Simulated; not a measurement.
# SmS2Rb, PBEsol +U with spin-orbit coupling: a self-consistent calculation at fixed positions

Program: an electronic-structure code (development build), plane waves with its own PAW datasets. The cell is a known structure type with other elements put in, at an estimated volume. It was generated, and needn't be a real material.

## Input

Lengths are in Å, energies in eV and positions fractional. Keys for the starting density, mixing and convergence are left out.

```yaml
crystal:
  lattice:
    - [4.094891, 0.0, 0.0]
    - [-2.047446, 3.546282, 0.0]
    - [0.0, -2.364184, 7.73073]
  atoms:
    - { symbol: Sm, position: [0.5, 0.0, 0.5] }
    - { symbol: S, position: [0.2311, 0.4622, 0.6933] }
    - { symbol: S, position: [0.7689, 0.5378, 0.3067] }
    - { symbol: Rb, position: [0.0, 0.0, 0.0] }
kpoints:
  mp_grid: { grid: [5, 5, 3], shift: [0.0, 0.0, 0.5] }
magnetization:
  noncollinear: true
  spin_orbit: true
scf:
  occupations: { method: fermi_dirac }
hamiltonian:
  pseudopotentials: { kind: paw_fr }
  xc: pbesol
  hubbard:
    projectors: all-electron-ortho-atomic
    sites: [{ species: Sm, l: f, u_eff: 7.94 }]
basis:
  ecutwfc: 420
```

## Result

- Free energy: -13141.5823 eV per cell, -3285.3956 eV per atom (its zero depends on the PAW datasets)
- Energy extrapolated to zero smearing: -13141.5306 eV per cell
- Valence electrons: 37
- k-points at the start of the run: 24
- Spin: spinor wavefunctions, with every site's spin moment under 0.01 μB

Electrons near each atom are the smooth valence density's integral over a sphere (radii in Å: Sm 1.40, S 1.32, Rb 1.40). The spheres may overlap, only waves up to 11 Å⁻¹ are summed, and the values aren't ionic charges.

| Atom | Electrons |
|---|---|
| Sm 1 | 13.71 |
| S 2 | 5.32 |
| S 3 | 5.32 |
| Rb 4 | 7.47 |

Eigenvalues of the Hubbard occupation matrices (spin and orbital together):

- Sm 1 4f: 0.00 0.00 0.00 0.00 0.00 0.00 0.01 0.01 0.73 0.73 0.99 0.99 1.00 1.00

Long-wave Fourier components of the smooth valence density, as its integral over the cell times exp(-iG·r), in electrons:

| h k l | d, Å | Re | Im |
|---|---|---|---|
| 0 0 1 | 7.731 | -10.3 | 0.00 |
| 0 0 2 | 3.865 | 10.3 | 0.00 |
| 1 0 0 | 3.506 | -4.10 | 0.00 |
| 1 -1 0 | 3.506 | -4.10 | 0.00 |
| 0 1 -1 | 3.506 | -4.10 | 0.00 |
| 1 0 -1 | 3.391 | 8.21 | 0.00 |
| 1 -1 1 | 3.391 | 8.21 | 0.00 |
| 0 1 0 | 3.391 | 8.21 | 0.00 |
| 1 0 1 | 3.025 | 17.8 | 0.00 |
| 0 1 -2 | 3.025 | 17.8 | 0.00 |
| 1 -1 -1 | 3.025 | 17.8 | 0.00 |
| 1 0 -2 | 2.817 | -1.70 | 0.00 |
| 0 1 1 | 2.817 | -1.70 | 0.00 |
| 1 -1 2 | 2.817 | -1.70 | 0.00 |

A later search on this cell and these settings reached a state 1160 meV per atom lower, so the state above isn't the ground state. An open f shell has many self-consistent states, and a run often ends in a higher one.
